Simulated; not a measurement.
# AuNaBa4O8, r2SCAN: a self-consistent calculation at fixed positions

Program: an electronic-structure code (development build), plane waves with its own PAW datasets. The cell is strained, with displaced atoms. It was generated, and needn't be a real material.

## Input

Lengths are in Å, energies in eV and positions fractional. Keys for the starting density, mixing and convergence are left out.

```yaml
crystal:
  lattice:
    - [-0.083114, 5.917299, -0.175868]
    - [6.088914, -0.083114, -0.060703]
    - [3.08156, 3.144986, -8.100681]
  atoms:
    - { symbol: Au, position: [0.01167, 7.0e-06, 0.999691] }
    - { symbol: Na, position: [0.502961, 0.495538, 0.003608] }
    - { symbol: Ba, position: [0.608841, 0.1247, 0.763734] }
    - { symbol: Ba, position: [0.110891, 0.606685, 0.761266] }
    - { symbol: Ba, position: [0.382285, 0.872434, 0.243929] }
    - { symbol: Ba, position: [0.875229, 0.384737, 0.236352] }
    - { symbol: O, position: [0.34769, 0.348038, 0.303844] }
    - { symbol: O, position: [0.656128, 0.655898, 0.702856] }
    - { symbol: O, position: [0.246841, 0.268361, 0.490325] }
    - { symbol: O, position: [0.731986, 0.738415, 0.517969] }
    - { symbol: O, position: [0.220307, 0.239932, 0.999477] }
    - { symbol: O, position: [0.236374, 0.759452, 0.004851] }
    - { symbol: O, position: [0.756329, 0.760033, 0.999036] }
    - { symbol: O, position: [0.771627, 0.238951, 0.001807] }
kpoints:
  mp_grid: { grid: [4, 3, 3], shift: [0.0, 0.5, 0.0] }
magnetization:
  spin_polarized: false
scf:
  occupations: { method: fermi_dirac }
  lower_state_search: "off"
hamiltonian:
  pseudopotentials: { kind: paw }
  xc: r2scan
basis:
  ecutwfc: 500
```

## Result

- Free energy: -43062.0105 eV per cell, -3075.8579 eV per atom (its zero depends on the PAW datasets)
- Energy extrapolated to zero smearing: -43062.0092 eV per cell
- Valence electrons: 116
- k-points at the start of the run: 19
- Spin: not polarised

Electrons near each atom are the smooth valence density's integral over a sphere (radii in Å: Au 1.40, Na 1.40, Ba 1.40, O 0.95). The spheres may overlap, only waves up to 11 Å⁻¹ are summed, and the values aren't ionic charges.

| Atom | Electrons |
|---|---|
| Au 1 | 18.35 |
| Na 2 | 8.58 |
| Ba 3 | 7.31 |
| Ba 4 | 7.32 |
| Ba 5 | 7.30 |
| Ba 6 | 7.32 |
| O 7 | 5.63 |
| O 8 | 5.64 |
| O 9 | 5.56 |
| O 10 | 5.56 |
| O 11 | 5.72 |
| O 12 | 5.65 |
| O 13 | 5.63 |
| O 14 | 5.64 |

Long-wave Fourier components of the smooth valence density, as its integral over the cell times exp(-iG·r), in electrons:

| h k l | d, Å | Re | Im |
|---|---|---|---|
| 0 0 1 | 7.971 | 36.6 | 0.03 |
| 0 1 1 | 5.726 | 3.69 | -0.25 |
| 1 0 1 | 5.649 | 3.62 | -0.05 |
| 0 1 0 | 5.646 | 1.17 | -0.29 |
| 1 0 0 | 5.437 | 3.35 | -0.73 |
| 1 -1 0 | 4.301 | 21.2 | 0.22 |
| 1 1 1 | 4.180 | 21.3 | -3.64 |
| 1 0 2 | 4.071 | 20.5 | -1.49 |
| 0 1 2 | 4.045 | 19.4 | 0.14 |
| 0 0 2 | 3.985 | 24.0 | -0.47 |
| 0 1 -1 | 3.962 | 18.8 | -0.39 |
| 1 0 -1 | 3.841 | 19.8 | -0.65 |
| 1 -1 1 | 3.830 | 6.78 | -0.75 |
| 1 1 2 | 3.790 | 7.36 | -2.46 |

This state isn't known to be the ground state.
